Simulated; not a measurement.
# SrS, PBE: a self-consistent calculation at fixed positions

Program: an electronic-structure code (development build), plane waves with its own PAW datasets. The cell matches entry 7101265 of the Crystallography Open Database, at 1.038 times its volume per atom.

## Input

Lengths are in Å, energies in eV and positions fractional. Keys for the starting density, mixing and convergence are left out.

```yaml
crystal:
  lattice:
    - [0.0, 3.046975, 3.046975]
    - [3.046975, 0.0, 3.046975]
    - [3.046975, 3.046975, 0.0]
  atoms:
    - { symbol: Sr, position: [0.0, 0.0, 0.0] }
    - { symbol: S, position: [0.5, 0.5, 0.5] }
kpoints:
  mp_grid: { grid: [5, 5, 5], shift: [0.0, 0.0, 0.0] }
magnetization:
  spin_polarized: false
scf:
  occupations: { method: methfessel_paxton, width: 0.1472 }
  lower_state_search: "off"
hamiltonian:
  pseudopotentials: { kind: paw }
  xc: pbe
basis:
  ecutwfc: 420
```

## Result

- Free energy: -4450.6107 eV per cell, -2225.3054 eV per atom (its zero depends on the PAW datasets)
- Energy extrapolated to zero smearing: -4450.6107 eV per cell
- Valence electrons: 16
- k-points at the start of the run: 10
- Spin: not polarised

Electrons near each atom are the smooth valence density's integral over a sphere (radii in Å: Sr 1.40, S 1.32). The spheres may overlap, only waves up to 11 Å⁻¹ are summed, and the values aren't ionic charges.

| Atom | Electrons |
|---|---|
| Sr 1 | 8.02 |
| S 2 | 5.35 |

Long-wave Fourier components of the smooth valence density, as its integral over the cell times exp(-iG·r), in electrons:

| h k l | d, Å | Re | Im |
|---|---|---|---|
| 0 0 1 | 3.518 | 2.04 | 0.00 |
| 0 1 0 | 3.518 | 2.04 | 0.00 |
| 1 0 0 | 3.518 | 2.04 | 0.00 |
| 1 1 1 | 3.518 | 2.04 | 0.00 |
| 0 1 1 | 3.047 | 7.52 | 0.00 |
| 1 0 1 | 3.047 | 7.52 | 0.00 |
| 1 1 0 | 3.047 | 7.52 | 0.00 |
| 0 1 -1 | 2.155 | 3.81 | 0.00 |
| 1 0 -1 | 2.155 | 3.81 | 0.00 |
| 1 1 2 | 2.155 | 3.81 | 0.00 |
| 1 2 1 | 2.155 | 3.81 | 0.00 |
| 1 -1 0 | 2.155 | 3.81 | 0.00 |
| 2 1 1 | 2.155 | 3.81 | 0.00 |
| 0 1 2 | 1.837 | 1.42 | 0.00 |

This state isn't known to be the ground state.
